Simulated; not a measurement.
# Os2, PBE: a self-consistent calculation at fixed positions

Program: an electronic-structure code (development build), plane waves with its own PAW datasets. The cell matches entry 9008510 of the Crystallography Open Database, at 0.972 times its volume per atom.

## Input

Lengths are in Å, energies in eV and positions fractional. Keys for the starting density, mixing and convergence are left out.

```yaml
crystal:
  lattice:
    - [1.354853, 2.346672, 0.0]
    - [-1.354853, 2.346672, 0.0]
    - [0.0, 0.0, 4.278744]
  atoms:
    - { symbol: Os, position: [0.33333, 0.33334, 0.25] }
    - { symbol: Os, position: [0.66666, 0.66667, 0.75] }
kpoints:
  mp_grid: { grid: [8, 8, 4], shift: [0.0, 0.0, 0.5] }
magnetization:
  spin_polarized: false
scf:
  occupations: { method: fermi_dirac }
  lower_state_search: "off"
hamiltonian:
  pseudopotentials: { kind: paw }
  xc: pbe
basis:
  ecutwfc: 420
```

## Result

- Free energy: -22769.0558 eV per cell, -11384.5279 eV per atom (its zero depends on the PAW datasets)
- Energy extrapolated to zero smearing: -22769.0401 eV per cell
- Valence electrons: 32
- k-points at the start of the run: 20
- Spin: not polarised

Electrons near each atom are the smooth valence density's integral over a sphere (radii in Å: Os 1.40). The spheres may overlap, only waves up to 11 Å⁻¹ are summed, and the values aren't ionic charges.

| Atom | Electrons |
|---|---|
| Os 1 | 15.31 |
| Os 2 | 15.31 |

Long-wave Fourier components of the smooth valence density, as its integral over the cell times exp(-iG·r), in electrons:

| h k l | d, Å | Re | Im |
|---|---|---|---|
| 0 1 0 | 2.347 | -6.63 | 0.00 |
| 1 0 0 | 2.347 | -6.63 | 0.00 |
| 1 1 0 | 2.347 | -6.63 | 0.00 |
| 0 0 2 | 2.139 | -11.4 | 0.00 |
| 0 1 1 | 2.058 | -9.23 | 0.00 |
| 0 1 -1 | 2.058 | 9.23 | 0.00 |
| 1 0 1 | 2.058 | -9.23 | 0.00 |
| 1 0 -1 | 2.058 | 9.23 | 0.00 |
| 1 1 1 | 2.058 | 9.23 | 0.00 |
| 1 1 -1 | 2.058 | -9.23 | 0.00 |
| 0 1 2 | 1.581 | 2.98 | 0.00 |
| 0 1 -2 | 1.581 | 2.98 | 0.00 |
| 1 0 2 | 1.581 | 2.98 | 0.00 |
| 1 0 -2 | 1.581 | 2.98 | 0.00 |

This state isn't known to be the ground state.
